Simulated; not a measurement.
# IrLiIn2, PBEsol: a self-consistent calculation at fixed positions

Program: an electronic-structure code (development build), plane waves with its own PAW datasets. The cell is strained, with displaced atoms. It was generated, and needn't be a real material.

## Input

Lengths are in Å, energies in eV and positions fractional. Keys for the starting density, mixing and convergence are left out.

```yaml
crystal:
  lattice:
    - [0.008759, 3.205281, 3.18301]
    - [3.269434, -0.025095, 3.216865]
    - [3.275044, 3.244746, -0.030706]
  atoms:
    - { symbol: Ir, position: [0.012802, 0.004382, 0.978113] }
    - { symbol: Li, position: [0.493725, 0.493244, 0.51088] }
    - { symbol: In, position: [0.273049, 0.242333, 0.253868] }
    - { symbol: In, position: [0.758153, 0.738858, 0.747701] }
kpoints:
  mp_grid: { grid: [5, 5, 5], shift: [0.5, 0.5, 0.5] }
magnetization:
  spin_polarized: false
scf:
  occupations: { method: fermi_dirac }
  lower_state_search: "off"
hamiltonian:
  pseudopotentials: { kind: paw }
  xc: pbesol
basis:
  ecutwfc: 420
```

## Result

- Free energy: -23054.1252 eV per cell, -5763.5313 eV per atom (its zero depends on the PAW datasets)
- Energy extrapolated to zero smearing: -23054.0989 eV per cell
- Valence electrons: 46
- k-points at the start of the run: 63
- Spin: not polarised

Electrons near each atom are the smooth valence density's integral over a sphere (radii in Å: Ir 1.40, Li 1.40, In 1.40). The spheres may overlap, only waves up to 11 Å⁻¹ are summed, and the values aren't ionic charges.

| Atom | Electrons |
|---|---|
| Ir 1 | 16.01 |
| Li 2 | 2.87 |
| In 3 | 11.61 |
| In 4 | 11.61 |

Long-wave Fourier components of the smooth valence density, as its integral over the cell times exp(-iG·r), in electrons:

| h k l | d, Å | Re | Im |
|---|---|---|---|
| 0 0 1 | 3.771 | 9.52 | 1.83 |
| 0 1 0 | 3.762 | 9.76 | -0.44 |
| 1 1 1 | 3.723 | 11.2 | 0.27 |
| 1 0 0 | 3.709 | 9.00 | -0.97 |
| 0 1 1 | 3.268 | -3.49 | 0.26 |
| 1 0 1 | 3.237 | -3.33 | 2.22 |
| 1 1 0 | 3.215 | -3.45 | -0.37 |
| 1 1 2 | 2.305 | 20.0 | 0.54 |
| 0 1 -1 | 2.304 | 20.0 | -0.26 |
| 1 -1 0 | 2.295 | 19.9 | -2.15 |
| 1 2 1 | 2.293 | 20.0 | 0.27 |
| 1 0 -1 | 2.291 | 19.7 | -2.41 |
| 2 1 1 | 2.259 | 19.4 | -1.83 |
| 0 1 2 | 1.971 | 4.31 | 1.50 |

This state isn't known to be the ground state.
